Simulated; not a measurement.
# Ge4W2, PBE: a self-consistent calculation at fixed positions

Program: an electronic-structure code (development build), plane waves with its own PAW datasets. The cell is strained, with displaced atoms. It was generated, and needn't be a real material.

## Input

Lengths are in Å, energies in eV and positions fractional. Keys for the starting density, mixing and convergence are left out.

```yaml
crystal:
  lattice:
    - [-0.106955, 6.762212, -0.043069]
    - [3.356256, -0.053477, -0.007737]
    - [1.660934, 1.690382, -4.153084]
  atoms:
    - { symbol: Ge, position: [0.173261, 0.355274, 0.320735] }
    - { symbol: Ge, position: [0.65138, 0.359361, 0.408877] }
    - { symbol: Ge, position: [0.33548, 0.629789, 0.664668] }
    - { symbol: Ge, position: [0.814179, 0.701464, 0.678338] }
    - { symbol: W, position: [0.99413, 0.992914, 0.991047] }
    - { symbol: W, position: [0.504214, 8.7e-05, 0.979298] }
kpoints:
  mp_grid: { grid: [3, 6, 4], shift: [0.5, 0.5, 0.5] }
magnetization:
  spin_polarized: false
scf:
  occupations: { method: gaussian, width: 0.0149 }
  lower_state_search: "off"
hamiltonian:
  pseudopotentials: { kind: paw }
  xc: pbe
basis:
  ecutwfc: 420
```

## Result

- Free energy: -37947.7003 eV per cell, -6324.6167 eV per atom (its zero depends on the PAW datasets)
- Energy extrapolated to zero smearing: -37947.7000 eV per cell
- Valence electrons: 84
- k-points at the start of the run: 36
- Spin: not polarised

Electrons near each atom are the smooth valence density's integral over a sphere (radii in Å: Ge 1.40, W 1.40). The spheres may overlap, only waves up to 11 Å⁻¹ are summed, and the values aren't ionic charges.

| Atom | Electrons |
|---|---|
| Ge 1 | 13.14 |
| Ge 2 | 13.40 |
| Ge 3 | 13.29 |
| Ge 4 | 13.36 |
| W 5 | 12.35 |
| W 6 | 12.62 |

Long-wave Fourier components of the smooth valence density, as its integral over the cell times exp(-iG·r), in electrons:

| h k l | d, Å | Re | Im |
|---|---|---|---|
| 1 0 0 | 6.229 | -2.97 | 0.62 |
| 1 0 1 | 4.302 | -0.81 | -5.31 |
| 0 0 1 | 4.138 | -5.43 | 5.44 |
| 2 0 1 | 3.143 | -0.44 | 2.05 |
| 2 0 0 | 3.115 | -5.08 | -1.50 |
| 0 1 1 | 3.115 | 2.02 | 4.19 |
| 0 1 0 | 3.104 | -6.77 | 1.53 |
| 1 -1 0 | 2.994 | 6.12 | 2.58 |
| 1 0 -1 | 2.958 | 8.00 | 0.34 |
| 1 1 1 | 2.926 | -6.09 | 1.34 |
| 1 -1 -1 | 2.664 | -1.81 | 0.58 |
| 1 1 0 | 2.603 | -0.12 | 4.47 |
| 2 -1 0 | 2.420 | 42.9 | 4.85 |
| 2 1 1 | 2.344 | 42.1 | -2.06 |

This state isn't known to be the ground state.
